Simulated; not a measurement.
# CrCaF6, PBE +U: a self-consistent calculation at fixed positions

Program: an electronic-structure code (development build), plane waves with its own PAW datasets. The cell is strained, with displaced atoms. It was generated, and needn't be a real material.

## Input

Lengths are in Å, energies in eV and positions fractional. Keys for the starting density, mixing and convergence are left out.

```yaml
crystal:
  lattice:
    - [2.704239, 4.678439, 0.002373]
    - [-2.713595, 4.683841, 0.007592]
    - [-0.001496, -3.115673, 4.782487]
  atoms:
    - { symbol: Cr, position: [0.005689, 0.993477, 0.957577] }
    - { symbol: Ca, position: [0.485607, 0.538769, 0.48262] }
    - { symbol: F, position: [0.211467, 0.59647, 0.753477] }
    - { symbol: F, position: [0.942067, 0.21939, 0.799276] }
    - { symbol: F, position: [0.627412, 0.955482, 0.786934] }
    - { symbol: F, position: [0.782292, 0.349954, 0.205487] }
    - { symbol: F, position: [0.115966, 0.7985, 0.273284] }
    - { symbol: F, position: [0.377069, 0.095267, 0.265221] }
kpoints:
  mp_grid: { grid: [4, 4, 4], shift: [0.0, 0.5, 0.0] }
magnetization:
  spin_polarized: true
scf:
  occupations: { method: fermi_dirac }
hamiltonian:
  pseudopotentials: { kind: paw }
  xc: pbe
  hubbard:
    projectors: all-electron-ortho-atomic
    sites: [{ species: Cr, l: d, u_eff: 6.94 }]
basis:
  ecutwfc: 420
```

## Result

- Free energy: -10045.6230 eV per cell, -1255.7029 eV per atom (its zero depends on the PAW datasets)
- Energy extrapolated to zero smearing: -10045.6209 eV per cell
- Valence electrons: 66
- k-points at the start of the run: 32
- Spin: collinear
- Total spin moment of the cell: about 2.0 μB

Electrons near each atom are the smooth valence density's integral over a sphere (radii in Å: Cr 1.40, Ca 1.40, F 0.96). The spheres may overlap, only waves up to 11 Å⁻¹ are summed, and the values aren't ionic charges. The spin moments are the program's own, from other spheres that don't overlap.

| Atom | Electrons | Spin moment, μB |
|---|---|---|
| Cr 1 | 14.31 | 1.70 |
| Ca 2 | 8.60 | 0.00 |
| F 3 | 6.67 | -0.05 |
| F 4 | 6.77 | -0.05 |
| F 5 | 6.70 | -0.04 |
| F 6 | 6.68 | -0.06 |
| F 7 | 6.71 | -0.04 |
| F 8 | 6.66 | -0.05 |

Eigenvalues of the Hubbard occupation matrices (spin up; spin down):

- Cr 1 3d: 0.31 0.36 0.39 0.97 0.97; 0.09 0.10 0.13 0.24 0.25

Long-wave Fourier components of the smooth valence density, as its integral over the cell times exp(-iG·r), in electrons:

| h k l | d, Å | Re | Im |
|---|---|---|---|
| 0 0 1 | 4.786 | 7.19 | 1.76 |
| 0 1 0 | 4.465 | 9.44 | -1.29 |
| 1 0 0 | 4.453 | 8.15 | -2.89 |
| 1 1 -1 | 4.448 | 10.7 | -0.15 |
| 1 1 0 | 3.925 | 20.4 | 0.23 |
| 1 0 -1 | 3.925 | 20.3 | -0.31 |
| 0 1 -1 | 3.923 | 18.1 | -6.30 |
| 0 1 1 | 2.855 | 12.0 | -2.31 |
| 1 0 1 | 2.849 | 11.9 | 7.98 |
| 1 1 -2 | 2.845 | 11.8 | -6.59 |
| 1 -1 0 | 2.709 | -1.76 | 2.18 |
| 1 2 -1 | 2.707 | -2.02 | -4.42 |
| 2 1 -1 | 2.702 | 0.80 | -2.93 |
| 1 1 1 | 2.450 | -1.27 | -1.89 |

This state isn't known to be the ground state.
